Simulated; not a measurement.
# Cr2F6, r2SCAN +U: a self-consistent calculation at fixed positions

Program: an electronic-structure code (development build), plane waves with its own PAW datasets. The cell matches entry 2102658 of the Crystallography Open Database, at 0.964 times its volume per atom.

## Input

Lengths are in Å, energies in eV and positions fractional. Keys for the starting density, mixing and convergence are left out.

```yaml
crystal:
  lattice:
    - [2.29108491, 1.32275552, 4.33763002]
    - [-2.29108491, 1.32275552, 4.33763002]
    - [0.0, -2.64552091, 4.33763002]
  atoms:
    - { symbol: Cr, position: [0.0, 0.0, 0.0], spin: 3.0 }
    - { symbol: Cr, position: [0.5, 0.5, 0.5], spin: -3.0 }
    - { symbol: F, position: [0.91, 0.59, 0.25] }
    - { symbol: F, position: [0.25, 0.91, 0.59] }
    - { symbol: F, position: [0.59, 0.25, 0.91] }
    - { symbol: F, position: [0.09, 0.41, 0.75] }
    - { symbol: F, position: [0.75, 0.09, 0.41] }
    - { symbol: F, position: [0.41, 0.75, 0.09] }
kpoints:
  mp_grid: { grid: [5, 5, 5], shift: [0.0, 0.0, 0.0] }
magnetization:
  spin_polarized: true
scf:
  occupations: { method: fermi_dirac }
hamiltonian:
  pseudopotentials: { kind: paw }
  xc: r2scan
  hubbard:
    projectors: all-electron-ortho-atomic
    sites: [{ species: Cr, l: d, u_eff: 1.11 }]
basis:
  ecutwfc: 500
```

## Result

- Free energy: -11629.7636 eV per cell, -1453.7205 eV per atom (its zero depends on the PAW datasets)
- Energy extrapolated to zero smearing: -11629.7636 eV per cell
- Valence electrons: 70
- k-points at the start of the run: 23
- Spin: collinear
- Total spin moment of the cell: about 0.0 μB

Electrons near each atom are the smooth valence density's integral over a sphere (radii in Å: Cr 1.40, F 0.96). The spheres may overlap, only waves up to 11 Å⁻¹ are summed, and the values aren't ionic charges. The spin moments are the program's own, from other spheres that don't overlap.

| Atom | Electrons | Spin moment, μB |
|---|---|---|
| Cr 1 | 14.78 | 2.33 |
| Cr 2 | 14.78 | -2.33 |
| F 3 | 6.83 | 0.00 |
| F 4 | 6.83 | 0.00 |
| F 5 | 6.83 | 0.00 |
| F 6 | 6.83 | 0.00 |
| F 7 | 6.83 | 0.00 |
| F 8 | 6.83 | 0.00 |

Long-wave Fourier components of the smooth valence density, as its integral over the cell times exp(-iG·r), in electrons:

| h k l | d, Å | Re | Im |
|---|---|---|---|
| 1 0 1 | 3.388 | 20.5 | 0.00 |
| 0 1 1 | 3.388 | 20.5 | 0.00 |
| 1 1 0 | 3.388 | 20.5 | 0.00 |
| 1 1 2 | 2.516 | 15.6 | 0.00 |
| 2 1 1 | 2.516 | 15.6 | 0.00 |
| 1 2 1 | 2.516 | 15.6 | 0.00 |
| 1 0 -1 | 2.291 | 1.47 | 0.00 |
| 1 -1 0 | 2.291 | 1.47 | 0.00 |
| 0 1 -1 | 2.291 | 1.47 | 0.00 |
| 2 2 2 | 2.169 | -11.7 | 0.00 |
| 2 0 1 | 2.026 | 21.1 | 0.00 |
| 0 1 2 | 2.026 | 21.1 | 0.00 |
| 0 2 1 | 2.026 | -21.1 | 0.00 |
| 1 0 2 | 2.026 | -21.1 | 0.00 |

This state isn't known to be the ground state.
